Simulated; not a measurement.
# Rh2O4, r2SCAN +U with spin-orbit coupling: a self-consistent calculation at fixed positions

Program: an electronic-structure code (development build), plane waves with its own PAW datasets. The cell is a known structure type with other elements put in, at an estimated volume. It was generated, and needn't be a real material.

## Input

Lengths are in Å, energies in eV and positions fractional. Keys for the starting density, mixing and convergence are left out.

```yaml
crystal:
  lattice:
    - [4.5904266, 0.0, 0.0]
    - [0.0, 4.5904266, 0.0]
    - [0.0, 0.0, 3.01752462]
  atoms:
    - { symbol: Rh, position: [0.0, 0.0, 0.0] }
    - { symbol: Rh, position: [0.5, 0.5, 0.5] }
    - { symbol: O, position: [0.304, 0.304, 0.0] }
    - { symbol: O, position: [0.696, 0.696, 0.0] }
    - { symbol: O, position: [0.804, 0.196, 0.5] }
    - { symbol: O, position: [0.196, 0.804, 0.5] }
kpoints:
  mp_grid: { grid: [4, 4, 6], shift: [0.5, 0.5, 0.5] }
magnetization:
  noncollinear: true
  spin_orbit: true
scf:
  occupations: { method: fermi_dirac }
hamiltonian:
  pseudopotentials: { kind: paw_fr }
  xc: r2scan
  hubbard:
    projectors: all-electron-ortho-atomic
    sites: [{ species: Rh, l: d, u: 2.41, j: 0.88 }]
basis:
  ecutwfc: 500
```

## Result

- Free energy: -15084.0582 eV per cell, -2514.0097 eV per atom (its zero depends on the PAW datasets)
- Energy extrapolated to zero smearing: -15083.9953 eV per cell
- Valence electrons: 58
- k-points at the start of the run: 9
- Spin: spinor wavefunctions, with every site's spin moment under 0.01 μB

Electrons near each atom are the smooth valence density's integral over a sphere (radii in Å: Rh 1.40, O 0.95). The spheres may overlap, only waves up to 11 Å⁻¹ are summed, and the values aren't ionic charges.

| Atom | Electrons |
|---|---|
| Rh 1 | 16.90 |
| Rh 2 | 16.90 |
| O 3 | 5.72 |
| O 4 | 5.72 |
| O 5 | 5.72 |
| O 6 | 5.72 |

Eigenvalues of the Hubbard occupation matrices (spin and orbital together):

- Rh 1 4d: 0.43 0.43 0.47 0.47 0.84 0.84 0.91 0.91 0.98 0.98
- Rh 2 4d: 0.43 0.43 0.47 0.47 0.84 0.84 0.91 0.91 0.98 0.98

Long-wave Fourier components of the smooth valence density, as its integral over the cell times exp(-iG·r), in electrons:

| h k l | d, Å | Re | Im |
|---|---|---|---|
| 1 1 0 | 3.246 | 24.2 | 0.00 |
| 1 -1 0 | 3.246 | 24.2 | 0.00 |
| 0 1 1 | 2.522 | 12.7 | 0.00 |
| 0 1 -1 | 2.522 | 12.7 | 0.00 |
| 1 0 1 | 2.522 | 12.7 | 0.00 |
| 1 0 -1 | 2.522 | 12.7 | 0.00 |
| 0 2 0 | 2.295 | 5.17 | 0.00 |
| 2 0 0 | 2.295 | 5.17 | 0.00 |
| 1 1 1 | 2.210 | -12.0 | 0.00 |
| 1 1 -1 | 2.210 | -12.0 | 0.00 |
| 1 -1 1 | 2.210 | 12.0 | 0.00 |
| 1 -1 -1 | 2.210 | 12.0 | 0.00 |
| 1 2 0 | 2.053 | 7.39 | 0.00 |
| 1 -2 0 | 2.053 | -7.39 | 0.00 |

A later search on this cell and these settings reached a state 17 meV per atom lower, so the state above isn't the ground state.
